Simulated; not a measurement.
# Rh3Te9, PBE: a self-consistent calculation at fixed positions

Program: an electronic-structure code (development build), plane waves with its own PAW datasets. The cell is a known structure type with other elements put in, at an estimated volume. It was generated, and needn't be a real material.

## Input

Lengths are in Å, energies in eV and positions fractional. Keys for the starting density, mixing and convergence are left out.

```yaml
crystal:
  lattice:
    - [3.328707, 5.765485, 0.0]
    - [-3.328707, 5.765485, 0.0]
    - [0.0, 0.0, 9.290367]
  atoms:
    - { symbol: Rh, position: [0.0, 0.0, 0.0] }
    - { symbol: Rh, position: [0.3333, 0.3334, 0.667] }
    - { symbol: Rh, position: [0.6667, 0.6666, 0.333] }
    - { symbol: Te, position: [0.667, 0.0, 0.5] }
    - { symbol: Te, position: [0.333, 0.667, 0.5] }
    - { symbol: Te, position: [0.0, 0.333, 0.5] }
    - { symbol: Te, position: [0.167, 0.666, 0.167] }
    - { symbol: Te, position: [0.167, 0.167, 0.167] }
    - { symbol: Te, position: [0.666, 0.167, 0.167] }
    - { symbol: Te, position: [0.833, 0.334, 0.833] }
    - { symbol: Te, position: [0.334, 0.833, 0.833] }
    - { symbol: Te, position: [0.833, 0.833, 0.833] }
kpoints:
  mp_grid: { grid: [3, 3, 2], shift: [0.0, 0.0, 0.0] }
magnetization:
  spin_polarized: false
scf:
  occupations: { method: gaussian, width: 0.0796 }
  lower_state_search: "off"
hamiltonian:
  pseudopotentials: { kind: paw }
  xc: pbe
basis:
  ecutwfc: 420
```

## Result

- Free energy: -82024.6073 eV per cell, -6835.3839 eV per atom (its zero depends on the PAW datasets)
- Energy extrapolated to zero smearing: -82024.5845 eV per cell
- Valence electrons: 195
- k-points at the start of the run: 8
- Spin: not polarised

Electrons near each atom are the smooth valence density's integral over a sphere (radii in Å: Rh 1.40, Te 1.40). The spheres may overlap, only waves up to 11 Å⁻¹ are summed, and the values aren't ionic charges.

| Atom | Electrons |
|---|---|
| Rh 1 | 17.03 |
| Rh 2 | 15.96 |
| Rh 3 | 15.96 |
| Te 4 | 13.94 |
| Te 5 | 13.94 |
| Te 6 | 13.94 |
| Te 7 | 14.04 |
| Te 8 | 14.04 |
| Te 9 | 14.04 |
| Te 10 | 14.04 |
| Te 11 | 14.04 |
| Te 12 | 14.04 |

Long-wave Fourier components of the smooth valence density, as its integral over the cell times exp(-iG·r), in electrons:

| h k l | d, Å | Re | Im |
|---|---|---|---|
| 0 0 1 | 9.290 | -0.14 | 0.00 |
| 0 1 0 | 5.766 | 13.3 | 0.00 |
| 1 0 0 | 5.766 | 13.4 | 0.00 |
| 1 1 0 | 5.766 | 13.4 | 0.00 |
| 0 1 1 | 4.899 | 29.3 | 0.00 |
| 0 1 -1 | 4.899 | 25.3 | 0.00 |
| 1 0 1 | 4.899 | 29.3 | 0.00 |
| 1 0 -1 | 4.899 | 25.3 | 0.00 |
| 1 1 1 | 4.899 | 25.3 | 0.00 |
| 1 1 -1 | 4.899 | 29.3 | 0.00 |
| 0 0 2 | 4.645 | -0.24 | 0.00 |
| 0 1 2 | 3.617 | -21.6 | 0.00 |
| 0 1 -2 | 3.617 | 47.7 | 0.00 |
| 1 1 2 | 3.617 | 47.7 | 0.00 |

This state isn't known to be the ground state.
